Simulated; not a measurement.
# Nb2Be2O6, a composed functional: a self-consistent calculation at fixed positions

Program: an electronic-structure code (development build), plane waves with its own PAW datasets. The cell is a known structure type with other elements put in, at an estimated volume. It was generated, and needn't be a real material.

## Input

Lengths are in Å, energies in eV and positions fractional. Keys for the starting density, mixing and convergence are left out.

```yaml
crystal:
  lattice:
    - [2.489239, 4.311488, 0.0]
    - [-2.489239, 4.311488, 0.0]
    - [0.0, -2.874322, 4.450272]
  atoms:
    - { symbol: Nb, position: [0.2105, 0.2105, 0.6315] }
    - { symbol: Nb, position: [0.7105, 0.7105, 0.1315] }
    - { symbol: Be, position: [0.0, 0.0, 0.0] }
    - { symbol: Be, position: [0.5, 0.5, 0.5] }
    - { symbol: O, position: [0.1205, 0.3997, 0.3135] }
    - { symbol: O, position: [0.7933, 0.1205, 0.3135] }
    - { symbol: O, position: [0.3997, 0.7933, 0.3135] }
    - { symbol: O, position: [0.2933, 0.8997, 0.8135] }
    - { symbol: O, position: [0.8997, 0.6205, 0.8135] }
    - { symbol: O, position: [0.6205, 0.2933, 0.8135] }
kpoints:
  mp_grid: { grid: [3, 3, 2], shift: [0, 0, 0] }
magnetization:
  spin_polarized: false
scf:
  occupations: { method: fermi_dirac }
hamiltonian:
  pseudopotentials: { kind: paw }
  xc:
    exchange: pbe
    correlation: pbe
    exx: { coeff: 0.477, omega: 0.165 }
basis:
  ecutwfc: 420
```

## Result

The hybrid ran on the mesh above. Its free energy and density were then corrected to a 5×5×4 mesh, by adding the change that a PBE run showed between the two meshes.

- Free energy: -12707.4225 eV per cell, -1270.7423 eV per atom (its zero depends on the PAW datasets)
- Valence electrons: 66
- k-points at the start of the run: 8
- Spin: not polarised

Electrons near each atom are the smooth valence density's integral over a sphere (radii in Å: Nb 1.40, Be 1.31, O 0.95). The spheres may overlap, only waves up to 11 Å⁻¹ are summed, and the values aren't ionic charges.

| Atom | Electrons |
|---|---|
| Nb 1 | 11.91 |
| Nb 2 | 11.91 |
| Be 3 | 2.28 |
| Be 4 | 2.28 |
| O 5 | 5.87 |
| O 6 | 5.87 |
| O 7 | 5.87 |
| O 8 | 5.87 |
| O 9 | 5.87 |
| O 10 | 5.87 |

Long-wave Fourier components of the smooth valence density, as its integral over the cell times exp(-iG·r), in electrons:

| h k l | d, Å | Re | Im |
|---|---|---|---|
| 1 1 0 | 3.622 | -10.4 | -10.4 |
| 0 1 -1 | 3.622 | -10.4 | 10.5 |
| 1 0 -1 | 3.622 | -10.4 | 10.5 |
| 1 1 -2 | 2.639 | 3.70 | -9.15 |
| 0 1 1 | 2.639 | 3.71 | 9.17 |
| 1 0 1 | 2.639 | 3.71 | 9.17 |
| 1 2 -1 | 2.489 | -0.34 | -0.01 |
| 1 -1 0 | 2.489 | -0.30 | 0.00 |
| 2 1 -1 | 2.489 | -0.34 | -0.01 |
| 0 1 -2 | 2.270 | -0.02 | -0.04 |
| 1 0 -2 | 2.270 | 0.02 | 0.04 |
| 0 0 2 | 2.225 | -15.3 | 6.17 |
| 1 2 0 | 2.172 | 15.7 | -6.60 |
| 1 2 -2 | 2.172 | -15.7 | -6.59 |

This state isn't known to be the ground state.
